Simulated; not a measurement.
# Bi2Ru2, r2SCAN0: a self-consistent calculation at fixed positions

Program: an electronic-structure code (development build), plane waves with its own PAW datasets. The cell is a known structure type with other elements put in, then strained and with its atoms displaced. It was generated, and needn't be a real material.

## Input

Lengths are in Å, energies in eV and positions fractional. Keys for the starting density, mixing and convergence are left out.

```yaml
crystal:
  lattice:
    - [3.872844, -0.013759, 0.021421]
    - [-1.948338, 3.399937, 0.00702]
    - [0.034518, 0.032991, 6.300517]
  atoms:
    - { symbol: Bi, position: [0.347322, 0.657902, 0.983317] }
    - { symbol: Bi, position: [0.655403, 0.315753, 0.507212] }
    - { symbol: Ru, position: [0.348115, 0.663494, 0.377316] }
    - { symbol: Ru, position: [0.668178, 0.328706, 0.889408] }
kpoints:
  mp_grid: { grid: [3, 3, 2], shift: [0, 0, 0] }
magnetization:
  spin_polarized: false
scf:
  occupations: { method: fermi_dirac }
hamiltonian:
  pseudopotentials: { kind: paw }
  xc: r2scan0
basis:
  ecutwfc: 500
```

## Result

The hybrid ran on the mesh above. Its free energy and density were then corrected to a 5×5×3 mesh, by adding the change that an r2SCAN run showed between the two meshes.

- Free energy: -36588.4417 eV per cell, -9147.1104 eV per atom (its zero depends on the PAW datasets)
- Valence electrons: 62
- k-points at the start of the run: 10
- Spin: not polarised

Electrons near each atom are the smooth valence density's integral over a sphere (radii in Å: Bi 1.40, Ru 1.40). The spheres may overlap, only waves up to 11 Å⁻¹ are summed, and the values aren't ionic charges.

| Atom | Electrons |
|---|---|
| Bi 1 | 13.64 |
| Bi 2 | 13.52 |
| Ru 3 | 15.83 |
| Ru 4 | 16.11 |

Long-wave Fourier components of the smooth valence density, as its integral over the cell times exp(-iG·r), in electrons:

| h k l | d, Å | Re | Im |
|---|---|---|---|
| 0 0 1 | 6.300 | 0.65 | 1.10 |
| 0 1 0 | 3.393 | -19.2 | -0.99 |
| 1 -1 0 | 3.374 | -18.1 | 1.46 |
| 1 0 0 | 3.353 | -21.5 | 0.70 |
| 0 0 2 | 3.150 | 18.6 | 21.2 |
| 0 1 1 | 3.000 | 9.93 | 1.10 |
| 1 -1 1 | 2.980 | 11.1 | 0.00 |
| 1 0 1 | 2.978 | -10.3 | -0.48 |
| 0 1 -1 | 2.974 | -12.0 | 1.20 |
| 1 -1 -1 | 2.969 | -10.9 | 2.22 |
| 1 0 -1 | 2.942 | 10.7 | -0.80 |
| 0 1 2 | 2.321 | -7.38 | -9.15 |
| 1 0 2 | 2.313 | -5.99 | -7.10 |
| 1 -1 2 | 2.308 | -7.90 | -7.41 |

This state isn't known to be the ground state.
